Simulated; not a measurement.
# Pt4Gd4Sb4, a composed functional: a self-consistent calculation at fixed positions

Program: an electronic-structure code (development build), plane waves with its own PAW datasets. The cell is a known structure type with other elements put in, then strained and with its atoms displaced. It was generated, and needn't be a real material.

## Input

Lengths are in Å, energies in eV and positions fractional. Keys for the starting density, mixing and convergence are left out.

```yaml
crystal:
  lattice:
    - [6.856741, 0.002643, 0.058862]
    - [0.002643, 6.753991, -0.174513]
    - [0.058862, -0.174513, 6.690474]
  atoms:
    - { symbol: Pt, position: [0.412223, 0.41646, 0.415492] }
    - { symbol: Pt, position: [0.070949, 0.604635, 0.957236] }
    - { symbol: Pt, position: [0.931394, 0.093232, 0.601542] }
    - { symbol: Pt, position: [0.593967, 0.901856, 0.07657] }
    - { symbol: Gd, position: [0.149364, 0.162544, 0.128256] }
    - { symbol: Gd, position: [0.394833, 0.879922, 0.635733] }
    - { symbol: Gd, position: [0.601992, 0.380947, 0.886863] }
    - { symbol: Gd, position: [0.856744, 0.643039, 0.395392] }
    - { symbol: Sb, position: [0.832852, 0.839812, 0.84864] }
    - { symbol: Sb, position: [0.682164, 0.175842, 0.345599] }
    - { symbol: Sb, position: [0.347508, 0.701526, 0.171083] }
    - { symbol: Sb, position: [0.158057, 0.326884, 0.670689] }
kpoints:
  mp_grid: { grid: [3, 3, 3], shift: [0.0, 0.5, 0.5] }
magnetization:
  spin_polarized: false
scf:
  occupations: { method: fermi_dirac }
  lower_state_search: standard
hamiltonian:
  pseudopotentials: { kind: paw }
  xc: { exchange: r2scan, correlation: pbesol }
basis:
  ecutwfc: 500
```

## Result

- Free energy: -113642.5078 eV per cell, -9470.2090 eV per atom (its zero depends on the PAW datasets)
- Valence electrons: 204
- Spin: not polarised

Electrons near each atom are the smooth valence density's integral over a sphere (radii in Å: Pt 1.40, Gd 1.40, Sb 1.40). The spheres may overlap, only waves up to 11 Å⁻¹ are summed, and the values aren't ionic charges.

| Atom | Electrons |
|---|---|
| Pt 1 | 17.21 |
| Pt 2 | 17.24 |
| Pt 3 | 17.41 |
| Pt 4 | 17.60 |
| Gd 5 | 15.77 |
| Gd 6 | 15.77 |
| Gd 7 | 15.76 |
| Gd 8 | 15.76 |
| Sb 9 | 13.72 |
| Sb 10 | 13.40 |
| Sb 11 | 13.62 |
| Sb 12 | 13.58 |

Long-wave Fourier components of the smooth valence density, as the integral over the cell of the density times exp(-iG·r), in electrons:

| h k l | d, Å | Re | Im |
|---|---|---|---|
| 1 0 0 | 6.856 | -3.16 | 1.31 |
| 0 1 0 | 6.747 | 1.10 | 1.42 |
| 0 0 1 | 6.683 | 3.19 | -0.78 |
| 0 1 -1 | 4.876 | -2.43 | 15.6 |
| 1 0 1 | 4.828 | -2.31 | 15.3 |
| 1 1 0 | 4.812 | -6.03 | 13.0 |
| 1 -1 0 | 4.806 | 7.18 | 19.3 |
| 1 0 -1 | 4.744 | 1.31 | -18.6 |
| 0 1 1 | 4.630 | 1.56 | 25.6 |
| 1 -1 1 | 3.996 | -11.3 | 4.15 |
| 1 1 -1 | 3.952 | -14.1 | 4.53 |
| 1 1 1 | 3.860 | -11.7 | 2.65 |
| 1 -1 -1 | 3.814 | -10.2 | -6.33 |
| 2 0 0 | 3.428 | 7.03 | 1.11 |

This state isn't known to be the ground state. Spin polarisation was switched off, and a magnetic state may lie much lower.
